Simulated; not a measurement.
# La2H4, r2SCAN: a self-consistent calculation at fixed positions

Program: an electronic-structure code (development build), plane waves with its own PAW datasets. The cell is strained, with displaced atoms. It was generated, and needn't be a real material.

## Input

Lengths are in Å, energies in eV and positions fractional. Keys for the starting density, mixing and convergence are left out.

```yaml
crystal:
  lattice:
    - [-2.92558, 5.557339, 2.596191]
    - [2.853579, -0.200311, 2.924814]
    - [2.774563, 2.763808, -0.121295]
  atoms:
    - { symbol: La, position: [0.994611, 0.989796, 0.009353] }
    - { symbol: La, position: [0.49363, 0.510045, 0.998551] }
    - { symbol: H, position: [0.130032, 0.363363, 0.245798] }
    - { symbol: H, position: [0.625492, 0.861956, 0.248409] }
    - { symbol: H, position: [0.373329, 0.121522, 0.717092] }
    - { symbol: H, position: [0.88003, 0.647503, 0.746031] }
kpoints:
  mp_grid: { grid: [3, 5, 5], shift: [0.0, 0.0, 0.5] }
magnetization:
  spin_polarized: false
scf:
  occupations: { method: cold, width: 0.0188 }
  lower_state_search: "off"
hamiltonian:
  pseudopotentials: { kind: paw }
  xc: r2scan
basis:
  ecutwfc: 500
```

## Result

- Free energy: -12597.2512 eV per cell, -2099.5419 eV per atom (its zero depends on the PAW datasets)
- Energy extrapolated to zero smearing: -12597.2512 eV per cell
- Valence electrons: 26
- k-points at the start of the run: 38
- Spin: not polarised

Electrons near each atom are the smooth valence density's integral over a sphere (radii in Å: La 1.40, H 0.66). The spheres may overlap, only waves up to 11 Å⁻¹ are summed, and the values aren't ionic charges.

| Atom | Electrons |
|---|---|
| La 1 | 8.15 |
| La 2 | 8.15 |
| H 3 | 0.68 |
| H 4 | 0.68 |
| H 5 | 0.67 |
| H 6 | 0.68 |

Long-wave Fourier components of the smooth valence density, as its integral over the cell times exp(-iG·r), in electrons:

| h k l | d, Å | Re | Im |
|---|---|---|---|
| 1 0 0 | 6.418 | 0.01 | -0.10 |
| 0 1 0 | 3.599 | 0.10 | 0.77 |
| 1 -1 0 | 3.462 | 10.1 | 0.35 |
| 1 0 1 | 3.450 | 0.12 | -0.21 |
| 0 1 1 | 3.362 | -0.22 | 0.48 |
| 0 0 1 | 3.335 | 9.12 | -0.24 |
| 2 0 0 | 3.209 | 8.70 | 0.63 |
| 1 1 1 | 3.152 | 8.44 | 0.14 |
| 1 1 0 | 2.892 | 4.46 | 0.30 |
| 1 -1 -1 | 2.830 | 4.27 | 0.73 |
| 2 0 1 | 2.809 | 4.16 | 0.24 |
| 2 -1 0 | 2.689 | 0.10 | -0.43 |
| 1 0 -1 | 2.632 | 0.09 | 0.23 |
| 2 1 1 | 2.489 | -0.17 | -0.12 |

This state isn't known to be the ground state.
